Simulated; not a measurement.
# K4N4C4S4, PBE: a self-consistent calculation at fixed positions

Program: an electronic-structure code (development build), plane waves with its own PAW datasets. The cell is a slab in vacuum. It was generated, and needn't be a real material.

## Input

Lengths are in Å, energies in eV and positions fractional. Keys for the starting density, mixing and convergence are left out.

```yaml
crystal:
  lattice:
    - [10.219923, 0.0, 0.0]
    - [0.124407, 6.763027, 0.0]
    - [0.0, 0.0, 12.187849]
  atoms:
    - { symbol: K, position: [0.160044, 0.751559, 0.14938] }
    - { symbol: K, position: [0.697132, 0.248311, 0.184656] }
    - { symbol: K, position: [0.407358, 0.247031, 0.392815] }
    - { symbol: K, position: [0.871514, 0.747194, 0.361468] }
    - { symbol: "N", position: [0.674507, 0.394362, 0.41337] }
    - { symbol: "N", position: [0.60679, 0.887471, 0.345815] }
    - { symbol: "N", position: [0.958421, 0.093808, 0.200406] }
    - { symbol: "N", position: [0.887191, 0.600638, 0.134679] }
    - { symbol: C, position: [0.298415, 0.27856, 0.04671] }
    - { symbol: C, position: [0.552076, 0.774113, 0.29405] }
    - { symbol: C, position: [0.016753, 0.215881, 0.250841] }
    - { symbol: C, position: [0.83586, 0.716811, 0.08176] }
    - { symbol: S, position: [0.372301, 0.09027, 0.120882] }
    - { symbol: S, position: [0.475824, 0.587139, 0.215208] }
    - { symbol: S, position: [0.088445, 0.39636, 0.330417] }
    - { symbol: S, position: [0.757372, 0.903234, 0.003713] }
kpoints:
  mp_grid: { grid: [2, 3, 1], shift: [0.5, 0.5, 0.0] }
magnetization:
  spin_polarized: false
scf:
  occupations: { method: fermi_dirac }
  lower_state_search: "off"
hamiltonian:
  pseudopotentials: { kind: paw }
  xc: pbe
basis:
  ecutwfc: 420
```

## Result

- Free energy: -12293.7688 eV per cell, -768.3605 eV per atom (its zero depends on the PAW datasets)
- Energy extrapolated to zero smearing: -12293.5353 eV per cell
- Valence electrons: 96
- k-points at the start of the run: 3
- Spin: not polarised

Electrons near each atom are the smooth valence density's integral over a sphere (radii in Å: K 1.40, N 1.02, C 1.06, S 1.32). The spheres may overlap, only waves up to 11 Å⁻¹ are summed, and the values aren't ionic charges.

| Atom | Electrons |
|---|---|
| K 1 | 7.79 |
| K 2 | 7.82 |
| K 3 | 7.80 |
| K 4 | 7.80 |
| N 5 | 4.22 |
| N 6 | 5.34 |
| N 7 | 5.22 |
| N 8 | 5.39 |
| C 9 | 3.35 |
| C 10 | 4.77 |
| C 11 | 4.62 |
| C 12 | 4.83 |
| S 13 | 5.40 |
| S 14 | 5.40 |
| S 15 | 5.49 |
| S 16 | 5.41 |

Long-wave Fourier components of the smooth valence density, as the integral over the cell of the density times exp(-iG·r), in electrons:

| h k l | d, Å | Re | Im |
|---|---|---|---|
| 0 0 1 | 12.188 | 8.57 | -66.7 |
| 1 0 0 | 10.218 | -0.50 | 12.8 |
| 1 0 1 | 7.830 | 13.7 | -2.59 |
| 1 0 -1 | 7.830 | -0.07 | -0.13 |
| 0 1 0 | 6.763 | -0.21 | -0.06 |
| 0 0 2 | 6.094 | -14.4 | -2.69 |
| 0 1 1 | 5.914 | 6.09 | 8.20 |
| 0 1 -1 | 5.914 | 7.21 | 3.96 |
| 1 1 0 | 5.688 | -12.0 | 10.2 |
| 1 -1 0 | 5.593 | 7.73 | -7.50 |
| 1 0 2 | 5.234 | -9.61 | -8.09 |
| 1 0 -2 | 5.234 | 1.88 | 7.96 |
| 1 1 1 | 5.154 | 4.42 | 5.54 |
| 1 1 -1 | 5.154 | 0.35 | -0.01 |

This state isn't known to be the ground state.
